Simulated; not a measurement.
# Ni4N2, r2SCAN: a self-consistent calculation at fixed positions

Program: an electronic-structure code (development build), plane waves with its own PAW datasets. The cell is a known structure type with other elements put in, at an estimated volume. It was generated, and needn't be a real material.

## Input

Lengths are in Å, energies in eV and positions fractional. Keys for the starting density, mixing and convergence are left out.

```yaml
crystal:
  lattice:
    - [0.0, 3.8618424, 0.0]
    - [3.8618424, 0.0, 0.0]
    - [1.9309212, 1.9309212, -4.10670548]
  atoms:
    - { symbol: Ni, position: [0.39, 0.14, 0.72] }
    - { symbol: Ni, position: [0.14, 0.39, 0.22] }
    - { symbol: Ni, position: [0.61, 0.86, 0.28] }
    - { symbol: Ni, position: [0.86, 0.61, 0.78] }
    - { symbol: "N", position: [0.625, 0.375, 0.25] }
    - { symbol: "N", position: [0.375, 0.625, 0.75] }
kpoints:
  mp_grid: { grid: [5, 5, 5], shift: [0.0, 0.0, 0.5] }
magnetization:
  spin_polarized: false
scf:
  occupations: { method: methfessel_paxton, width: 0.289 }
  lower_state_search: "off"
hamiltonian:
  pseudopotentials: { kind: paw }
  xc: r2scan
basis:
  ecutwfc: 500
```

## Result

- Free energy: -24149.7100 eV per cell, -4024.9517 eV per atom (its zero depends on the PAW datasets)
- Energy extrapolated to zero smearing: -24149.7077 eV per cell
- Valence electrons: 82
- k-points at the start of the run: 18
- Spin: not polarised

Electrons near each atom are the smooth valence density's integral over a sphere (radii in Å: Ni 1.38, N 1.02). The spheres may overlap, only waves up to 11 Å⁻¹ are summed, and the values aren't ionic charges.

| Atom | Electrons |
|---|---|
| Ni 1 | 18.15 |
| Ni 2 | 18.15 |
| Ni 3 | 18.15 |
| Ni 4 | 18.15 |
| N 5 | 5.06 |
| N 6 | 5.06 |

Long-wave Fourier components of the smooth valence density, as its integral over the cell times exp(-iG·r), in electrons:

| h k l | d, Å | Re | Im |
|---|---|---|---|
| 0 1 0 | 3.495 | -9.06 | 0.00 |
| 0 1 1 | 3.495 | -9.06 | 0.00 |
| 1 0 0 | 3.495 | -9.06 | 0.00 |
| 1 0 1 | 3.495 | 9.06 | 0.00 |
| 1 1 0 | 2.274 | -40.5 | 0.00 |
| 1 -1 1 | 2.274 | 40.5 | 0.00 |
| 1 -1 -1 | 2.274 | -40.5 | 0.00 |
| 1 1 2 | 2.274 | 40.5 | 0.00 |
| 0 1 2 | 2.233 | -5.68 | 0.00 |
| 0 1 -1 | 2.233 | -5.68 | 0.00 |
| 1 0 2 | 2.233 | -5.68 | 0.00 |
| 1 0 -1 | 2.233 | 5.68 | 0.00 |
| 0 0 2 | 2.053 | -44.3 | 0.00 |
| 0 2 1 | 1.931 | 44.6 | 0.00 |

This state isn't known to be the ground state.
